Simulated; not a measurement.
# O8TaRb3, PBE: a self-consistent calculation at fixed positions

Program: an electronic-structure code (development build), plane waves with its own PAW datasets. The cell is a slab in vacuum. It was generated, and needn't be a real material.

## Input

Lengths are in Å, energies in eV and positions fractional. Keys for the starting density, mixing and convergence are left out.

```yaml
crystal:
  lattice:
    - [10.963359, 0.0, 0.0]
    - [0.723398, 6.584562, 0.0]
    - [0.0, 0.0, 14.518165]
  atoms:
    - { symbol: O, position: [0.02798, 0.144106, 0.133096] }
    - { symbol: O, position: [0.323495, 0.721208, 0.144019] }
    - { symbol: O, position: [0.668211, 0.81441, 0.171243] }
    - { symbol: O, position: [0.46587, 0.36246, 0.201426] }
    - { symbol: Ta, position: [0.983575, 0.984151, 0.007105] }
    - { symbol: Rb, position: [0.243075, 0.334203, 0.11261] }
    - { symbol: O, position: [0.919231, 0.047305, 0.151461] }
    - { symbol: O, position: [0.357737, 0.925409, 0.157927] }
    - { symbol: O, position: [0.625501, 0.709051, 0.092205] }
    - { symbol: O, position: [0.064084, 0.674506, 0.038608] }
    - { symbol: Rb, position: [0.614443, 0.15951, 0.059266] }
    - { symbol: Rb, position: [0.87188, 0.508709, 0.162697] }
kpoints:
  mp_grid: { grid: [2, 3, 1], shift: [0.0, 0.5, 0.0] }
magnetization:
  spin_polarized: false
scf:
  occupations: { method: fermi_dirac }
  lower_state_search: "off"
hamiltonian:
  pseudopotentials: { kind: paw }
  xc: pbe
basis:
  ecutwfc: 420
```

## Result

- Free energy: -24254.6460 eV per cell, -2021.2205 eV per atom (its zero depends on the PAW datasets)
- Energy extrapolated to zero smearing: -24254.3169 eV per cell
- Valence electrons: 88
- k-points at the start of the run: 4
- Spin: not polarised

Electrons near each atom are the smooth valence density's integral over a sphere (radii in Å: O 0.95, Ta 1.40, Rb 1.40). The spheres may overlap, only waves up to 11 Å⁻¹ are summed, and the values aren't ionic charges.

| Atom | Electrons |
|---|---|
| O 1 | 5.65 |
| O 2 | 5.40 |
| O 3 | 5.49 |
| O 4 | 5.24 |
| Ta 5 | 10.72 |
| Rb 6 | 7.45 |
| O 7 | 5.60 |
| O 8 | 5.43 |
| O 9 | 5.48 |
| O 10 | 5.39 |
| Rb 11 | 7.44 |
| Rb 12 | 7.45 |

Long-wave Fourier components of the smooth valence density, as the integral over the cell of the density times exp(-iG·r), in electrons:

| h k l | d, Å | Re | Im |
|---|---|---|---|
| 0 0 1 | 14.518 | 61.0 | -51.3 |
| 1 0 0 | 10.898 | 8.89 | 1.93 |
| 1 0 1 | 8.716 | 11.4 | 4.19 |
| 1 0 -1 | 8.716 | 11.0 | -1.20 |
| 0 0 2 | 7.259 | 7.68 | -58.5 |
| 0 1 0 | 6.585 | 11.1 | 2.72 |
| 1 0 2 | 6.042 | 13.1 | 1.25 |
| 1 0 -2 | 6.042 | 13.9 | 1.05 |
| 0 1 1 | 5.997 | 11.9 | 1.82 |
| 0 1 -1 | 5.997 | 10.5 | 3.72 |
| 1 1 0 | 5.930 | 6.11 | 2.12 |
| 1 1 1 | 5.489 | 1.86 | 6.05 |
| 1 1 -1 | 5.489 | 11.1 | 2.92 |
| 2 0 0 | 5.449 | 13.4 | 1.96 |

This state isn't known to be the ground state.
